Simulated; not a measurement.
# Ho4In2, PBE +U: a self-consistent calculation at fixed positions

Program: an electronic-structure code (development build), plane waves with its own PAW datasets. The cell is disordered. It was generated, and needn't be a real material.

## Input

Lengths are in Å, energies in eV and positions fractional. Keys for the starting density, mixing and convergence are left out.

```yaml
crystal:
  lattice:
    - [5.252447, -0.767693, -0.932124]
    - [-0.145082, 5.648223, -1.425132]
    - [0.956061, -1.075895, 5.909452]
  atoms:
    - { symbol: Ho, position: [0.401912, 0.329497, 0.73814] }
    - { symbol: Ho, position: [0.65522, 0.852335, 0.717781] }
    - { symbol: Ho, position: [0.947753, 0.631166, 0.039819] }
    - { symbol: Ho, position: [0.949911, 0.367714, 0.421898] }
    - { symbol: In, position: [0.452026, 0.912026, 0.245305] }
    - { symbol: In, position: [0.455503, 0.374483, 0.236138] }
kpoints:
  mp_grid: { grid: [4, 4, 3], shift: [0.0, 0.5, 0.0] }
magnetization:
  spin_polarized: false
scf:
  occupations: { method: fermi_dirac }
hamiltonian:
  pseudopotentials: { kind: paw }
  xc: pbe
  hubbard:
    projectors: all-electron-ortho-atomic
    sites: [{ species: Ho, l: f, u: 7.96, j: 0.83 }]
basis:
  ecutwfc: 420
```

## Result

- Free energy: -56450.6902 eV per cell, -9408.4484 eV per atom (its zero depends on the PAW datasets)
- Energy extrapolated to zero smearing: -56450.4197 eV per cell
- Valence electrons: 110
- k-points at the start of the run: 24
- Spin: not polarised

Electrons near each atom are the smooth valence density's integral over a sphere (radii in Å: Ho 1.40, In 1.40). The spheres may overlap, only waves up to 11 Å⁻¹ are summed, and the values aren't ionic charges.

| Atom | Electrons |
|---|---|
| Ho 1 | 19.01 |
| Ho 2 | 18.91 |
| Ho 3 | 18.93 |
| Ho 4 | 18.97 |
| In 5 | 11.64 |
| In 6 | 11.73 |

Eigenvalues of the Hubbard occupation matrices (for one spin):

- Ho 1 4f: 0.01 0.22 1.00 1.00 1.00 1.00 1.00
- Ho 2 4f: 0.00 0.26 1.00 1.00 1.00 1.00 1.00
- Ho 3 4f: 0.00 0.25 1.00 1.00 1.00 1.00 1.00
- Ho 4 4f: 0.00 0.24 1.00 1.00 1.00 1.00 1.00

Long-wave Fourier components of the smooth valence density, as its integral over the cell times exp(-iG·r), in electrons:

| h k l | d, Å | Re | Im |
|---|---|---|---|
| 0 0 1 | 5.534 | -2.14 | 0.97 |
| 1 0 0 | 5.346 | -11.4 | 9.51 |
| 0 1 0 | 5.264 | -20.3 | -3.45 |
| 0 1 -1 | 4.984 | 0.24 | 12.8 |
| 1 -1 0 | 4.014 | -1.74 | -0.93 |
| 1 0 -1 | 3.931 | 8.42 | 12.9 |
| 1 -1 1 | 3.803 | -5.41 | 4.41 |
| 1 0 1 | 3.764 | -2.45 | -15.9 |
| 1 1 0 | 3.533 | -37.3 | 9.98 |
| 1 1 -1 | 3.506 | 15.0 | 26.5 |
| 0 1 1 | 3.207 | -5.00 | 24.6 |
| 0 1 -2 | 3.019 | -30.2 | 11.0 |
| 0 2 -1 | 2.886 | 7.83 | -13.7 |
| 1 -1 -1 | 2.884 | 11.5 | -42.9 |

This state isn't known to be the ground state.
